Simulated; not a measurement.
# VPt, a composed functional +U: a self-consistent calculation at fixed positions

Program: an electronic-structure code (development build), plane waves with its own PAW datasets. The cell is a known structure type with other elements put in, at an estimated volume. It was generated, and needn't be a real material.

## Input

Lengths are in Å, energies in eV and positions fractional. Keys for the starting density, mixing and convergence are left out.

```yaml
crystal:
  lattice:
    - [2.80792342, 0.0, 0.0]
    - [0.0, 2.80792342, 0.0]
    - [0.0, 0.0, 3.8353128]
  atoms:
    - { symbol: V, position: [0.0, 0.0, 0.0] }
    - { symbol: Pt, position: [0.5, 0.5, 0.5] }
kpoints:
  mp_grid: { grid: [6, 6, 5], shift: [0.0, 0.0, 0.5] }
magnetization:
  spin_polarized: false
scf:
  occupations: { method: fermi_dirac }
  lower_state_search: "off"
hamiltonian:
  pseudopotentials: { kind: paw }
  xc: { exchange: { slater: 0.37, rpbe: 0.63 }, correlation: pbesol }
  hubbard:
    projectors: all-electron-ortho-atomic
    sites: [{ species: V, l: d, u_eff: 5.06 }]
basis:
  ecutwfc: 420
```

## Result

- Free energy: -15297.0064 eV per cell, -7648.5032 eV per atom (its zero depends on the PAW datasets)
- Energy extrapolated to zero smearing: -15296.9725 eV per cell
- Valence electrons: 31
- k-points at the start of the run: 30
- Spin: not polarised

Electrons near each atom are the smooth valence density's integral over a sphere (radii in Å: V 1.40, Pt 1.40). The spheres may overlap, only waves up to 11 Å⁻¹ are summed, and the values aren't ionic charges.

| Atom | Electrons |
|---|---|
| V 1 | 12.15 |
| Pt 2 | 17.14 |

Eigenvalues of the Hubbard occupation matrices (for one spin):

- V 1 3d: 0.16 0.18 0.36 0.36 0.83

Long-wave Fourier components of the smooth valence density, as its integral over the cell times exp(-iG·r), in electrons:

| h k l | d, Å | Re | Im |
|---|---|---|---|
| 0 0 1 | 3.835 | -3.34 | 0.00 |
| 0 1 0 | 2.808 | -2.34 | 0.00 |
| 1 0 0 | 2.808 | -2.34 | 0.00 |
| 0 1 1 | 2.266 | 14.2 | 0.00 |
| 0 1 -1 | 2.266 | 14.2 | 0.00 |
| 1 0 1 | 2.266 | 14.2 | 0.00 |
| 1 0 -1 | 2.266 | 14.2 | 0.00 |
| 1 1 0 | 1.986 | 11.7 | 0.00 |
| 1 -1 0 | 1.986 | 11.7 | 0.00 |
| 0 0 2 | 1.918 | 11.4 | 0.00 |
| 1 1 1 | 1.763 | -0.22 | 0.00 |
| 1 1 -1 | 1.763 | -0.22 | 0.00 |
| 1 -1 1 | 1.763 | -0.22 | 0.00 |
| 1 -1 -1 | 1.763 | -0.22 | 0.00 |

A later search on this cell and these settings reached a lower state, so the state above isn't the ground state.
